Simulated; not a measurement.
# Bi2Pb3Te2Br4, r2SCAN: a self-consistent calculation at fixed positions

Program: an electronic-structure code (development build), plane waves with its own PAW datasets. The cell is a known structure type with other elements put in, at an estimated volume. It was generated, and needn't be a real material.

## Input

Lengths are in Å, energies in eV and positions fractional. Keys for the starting density, mixing and convergence are left out.

```yaml
crystal:
  lattice:
    - [4.458898, 0.0, 0.0]
    - [-2.229449, 3.861529, 0.0]
    - [-2.229449, 1.287173, 21.416114]
  atoms:
    - { symbol: Bi, position: [0.05416, 0.94584, 0.16248] }
    - { symbol: Bi, position: [0.94584, 0.05416, 0.83752] }
    - { symbol: Pb, position: [0.77739, 0.22261, 0.33217] }
    - { symbol: Pb, position: [0.22261, 0.77739, 0.66783] }
    - { symbol: Pb, position: [0.5, 0.5, 0.5] }
    - { symbol: Te, position: [0.69161, 0.30839, 0.07483] }
    - { symbol: Te, position: [0.30839, 0.69161, 0.92517] }
    - { symbol: Br, position: [0.41621, 0.58379, 0.24863] }
    - { symbol: Br, position: [0.58379, 0.41621, 0.75137] }
    - { symbol: Br, position: [0.13877, 0.86123, 0.41631] }
    - { symbol: Br, position: [0.86123, 0.13877, 0.58369] }
kpoints:
  mp_grid: { grid: [5, 5, 1], shift: [0.5, 0.5, 0.5] }
magnetization:
  spin_polarized: false
scf:
  occupations: { method: fermi_dirac }
  lower_state_search: "off"
hamiltonian:
  pseudopotentials: { kind: paw }
  xc: r2scan
basis:
  ecutwfc: 500
```

## Result

- Free energy: -85748.3238 eV per cell, -7795.3022 eV per atom (its zero depends on the PAW datasets)
- Energy extrapolated to zero smearing: -85748.2215 eV per cell
- Valence electrons: 132
- k-points at the start of the run: 9
- Spin: not polarised

Electrons near each atom are the smooth valence density's integral over a sphere (radii in Å: Bi 1.40, Pb 1.40, Te 1.40, Br 1.40). The spheres may overlap, only waves up to 11 Å⁻¹ are summed, and the values aren't ionic charges.

| Atom | Electrons |
|---|---|
| Bi 1 | 12.63 |
| Bi 2 | 12.63 |
| Pb 3 | 11.86 |
| Pb 4 | 11.86 |
| Pb 5 | 11.87 |
| Te 6 | 13.96 |
| Te 7 | 13.96 |
| Br 8 | 6.08 |
| Br 9 | 6.08 |
| Br 10 | 6.08 |
| Br 11 | 6.08 |

Long-wave Fourier components of the smooth valence density, as its integral over the cell times exp(-iG·r), in electrons:

| h k l | d, Å | Re | Im |
|---|---|---|---|
| 0 0 1 | 21.416 | 4.47 | 0.00 |
| 0 0 2 | 10.708 | -1.68 | 0.00 |
| 0 0 3 | 7.139 | -9.49 | 0.00 |
| 0 0 4 | 5.354 | -16.2 | 0.00 |
| 0 0 5 | 4.283 | -21.0 | 0.00 |
| 0 1 0 | 3.855 | 2.52 | 0.00 |
| 1 0 0 | 3.855 | 2.52 | 0.00 |
| 1 -1 -1 | 3.855 | 2.51 | 0.00 |
| 0 1 1 | 3.834 | -7.02 | 0.00 |
| 1 0 -1 | 3.834 | -7.02 | 0.00 |
| 1 -1 0 | 3.834 | -7.01 | 0.00 |
| 0 1 -1 | 3.755 | 17.8 | 0.00 |
| 1 0 1 | 3.755 | 17.8 | 0.00 |
| 1 -1 -2 | 3.755 | 17.9 | 0.00 |

This state isn't known to be the ground state.
